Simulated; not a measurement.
# Cl8, PBEsol: a self-consistent calculation at fixed positions

Program: an electronic-structure code (development build), plane waves with its own PAW datasets. The cell is a known structure type with other elements put in, at an estimated volume, with no exact symmetry. It was generated, and needn't be a real material.

## Input

Lengths are in Å, energies in eV and positions fractional. Keys for the starting density, mixing and convergence are left out.

```yaml
crystal:
  lattice:
    - [-6.53687689, -0.15960091, 0.03755357]
    - [-0.2112664, -8.32430215, 0.10580153]
    - [-0.02696112, -0.0573838, 4.45579336]
  atoms:
    - { symbol: Cl, position: [0.995351, 0.894906, 0.126996] }
    - { symbol: Cl, position: [0.481533, 0.89413, 0.62643] }
    - { symbol: Cl, position: [0.986265, 0.60304, 0.625949] }
    - { symbol: Cl, position: [0.535049, 0.591609, 0.185532] }
    - { symbol: Cl, position: [0.998687, 0.087134, 0.872638] }
    - { symbol: Cl, position: [0.499548, 0.125991, 0.369482] }
    - { symbol: Cl, position: [0.003186, 0.402543, 0.377357] }
    - { symbol: Cl, position: [0.510556, 0.41765, 0.871704] }
kpoints:
  mp_grid: { grid: [3, 2, 4], shift: [0.0, 0.5, 0.0] }
magnetization:
  spin_polarized: false
scf:
  occupations: { method: fermi_dirac }
  lower_state_search: "off"
hamiltonian:
  pseudopotentials: { kind: paw }
  xc: pbesol
basis:
  ecutwfc: 420
```

## Result

- Free energy: -8485.8240 eV per cell, -1060.7280 eV per atom (its zero depends on the PAW datasets)
- Energy extrapolated to zero smearing: -8485.8216 eV per cell
- Valence electrons: 56
- k-points at the start of the run: 12
- Spin: not polarised

Electrons near each atom are the smooth valence density's integral over a sphere (radii in Å: Cl 1.28). The spheres may overlap, only waves up to 11 Å⁻¹ are summed, and the values aren't ionic charges.

| Atom | Electrons |
|---|---|
| Cl 1 | 6.28 |
| Cl 2 | 5.99 |
| Cl 3 | 6.16 |
| Cl 4 | 6.13 |
| Cl 5 | 6.28 |
| Cl 6 | 5.98 |
| Cl 7 | 6.16 |
| Cl 8 | 6.12 |

Long-wave Fourier components of the smooth valence density, as its integral over the cell times exp(-iG·r), in electrons:

| h k l | d, Å | Re | Im |
|---|---|---|---|
| 0 1 0 | 8.315 | -1.17 | 0.49 |
| 1 0 0 | 6.530 | 0.18 | 1.61 |
| 1 1 0 | 5.264 | 0.73 | -0.97 |
| 1 -1 0 | 5.016 | 1.69 | -2.86 |
| 0 0 1 | 4.455 | -1.56 | -1.01 |
| 0 2 0 | 4.157 | 11.9 | -0.12 |
| 0 1 1 | 3.968 | 1.04 | 1.02 |
| 0 1 -1 | 3.886 | 1.98 | -1.18 |
| 1 0 1 | 3.699 | 1.90 | 1.79 |
| 1 0 -1 | 3.662 | 0.44 | -0.09 |
| 1 2 0 | 3.588 | 2.20 | 1.08 |
| 1 1 1 | 3.442 | 17.1 | 0.77 |
| 1 -2 0 | 3.431 | -0.55 | -0.03 |
| 1 1 -1 | 3.360 | 15.9 | 0.35 |

This state isn't known to be the ground state.
